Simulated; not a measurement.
# I2Y2Zn2Te6, r2SCAN +U: a self-consistent calculation at fixed positions

Program: an electronic-structure code (development build), plane waves with its own PAW datasets. The cell is a known structure type with other elements put in, then strained and with its atoms displaced. It was generated, and needn't be a real material.

## Input

Lengths are in Å, energies in eV and positions fractional. Keys for the starting density, mixing and convergence are left out.

```yaml
crystal:
  lattice:
    - [4.165759, 0.07637, 0.049576]
    - [1.9374, -8.228145, -0.018204]
    - [-0.13122, -0.059737, -10.845941]
  atoms:
    - { symbol: I, position: [0.768, 0.51792, 0.748392] }
    - { symbol: I, position: [0.267934, 0.478257, 0.24423] }
    - { symbol: "Y", position: [0.02476, 0.006163, 0.011656] }
    - { symbol: "Y", position: [0.007394, 0.993598, 0.488297] }
    - { symbol: Zn, position: [0.468768, 0.081964, 0.753902] }
    - { symbol: Zn, position: [0.53238, 0.925885, 0.260763] }
    - { symbol: Te, position: [0.391358, 0.234432, 0.944663] }
    - { symbol: Te, position: [0.63531, 0.762043, 0.440984] }
    - { symbol: Te, position: [0.629849, 0.751426, 0.063599] }
    - { symbol: Te, position: [0.398264, 0.250043, 0.546499] }
    - { symbol: Te, position: [0.054322, 0.877898, 0.756804] }
    - { symbol: Te, position: [0.93097, 0.122152, 0.250551] }
kpoints:
  mp_grid: { grid: [5, 2, 2], shift: [0.5, 0.0, 0.0] }
magnetization:
  spin_polarized: false
scf:
  occupations: { method: fermi_dirac }
  lower_state_search: "off"
hamiltonian:
  pseudopotentials: { kind: paw }
  xc: r2scan
  hubbard:
    projectors: all-electron-ortho-atomic
    sites: [{ species: Zn, l: d, u_eff: 8.64 }]
basis:
  ecutwfc: 500
```

## Result

- Free energy: -71402.2731 eV per cell, -5950.1894 eV per atom (its zero depends on the PAW datasets)
- Energy extrapolated to zero smearing: -71402.1297 eV per cell
- Valence electrons: 176
- k-points at the start of the run: 12
- Spin: not polarised

Electrons near each atom are the smooth valence density's integral over a sphere (radii in Å: I 1.40, Y 1.40, Zn 1.40, Te 1.40). The spheres may overlap, only waves up to 11 Å⁻¹ are summed, and the values aren't ionic charges.

| Atom | Electrons |
|---|---|
| I 1 | 14.97 |
| I 2 | 14.98 |
| Y 3 | 9.00 |
| Y 4 | 9.00 |
| Zn 5 | 11.42 |
| Zn 6 | 11.59 |
| Te 7 | 14.25 |
| Te 8 | 14.28 |
| Te 9 | 14.13 |
| Te 10 | 14.11 |
| Te 11 | 14.19 |
| Te 12 | 14.33 |

Eigenvalues of the Hubbard occupation matrices (for one spin):

- Zn 5 3d: 1.00 1.00 1.00 1.00 1.00
- Zn 6 3d: 0.99 1.00 1.00 1.00 1.00

Long-wave Fourier components of the smooth valence density, as its integral over the cell times exp(-iG·r), in electrons:

| h k l | d, Å | Re | Im |
|---|---|---|---|
| 0 0 1 | 10.843 | 0.09 | -3.34 |
| 0 1 0 | 8.262 | 31.8 | -0.82 |
| 0 1 1 | 6.604 | 6.45 | -2.25 |
| 0 1 -1 | 6.540 | -6.43 | 0.95 |
| 0 0 2 | 5.422 | -19.0 | 2.52 |
| 0 1 2 | 4.554 | 7.90 | 3.79 |
| 0 1 -2 | 4.512 | 7.12 | -6.23 |
| 0 2 0 | 4.131 | 3.56 | -0.21 |
| 1 0 0 | 4.071 | -17.7 | 2.63 |
| 1 1 0 | 4.003 | -19.2 | 3.13 |
| 0 2 1 | 3.873 | 1.07 | -4.76 |
| 0 2 -1 | 3.848 | -0.14 | -4.39 |
| 1 0 -1 | 3.844 | 2.15 | -4.45 |
| 1 1 -1 | 3.780 | 1.19 | -0.26 |

This state isn't known to be the ground state.
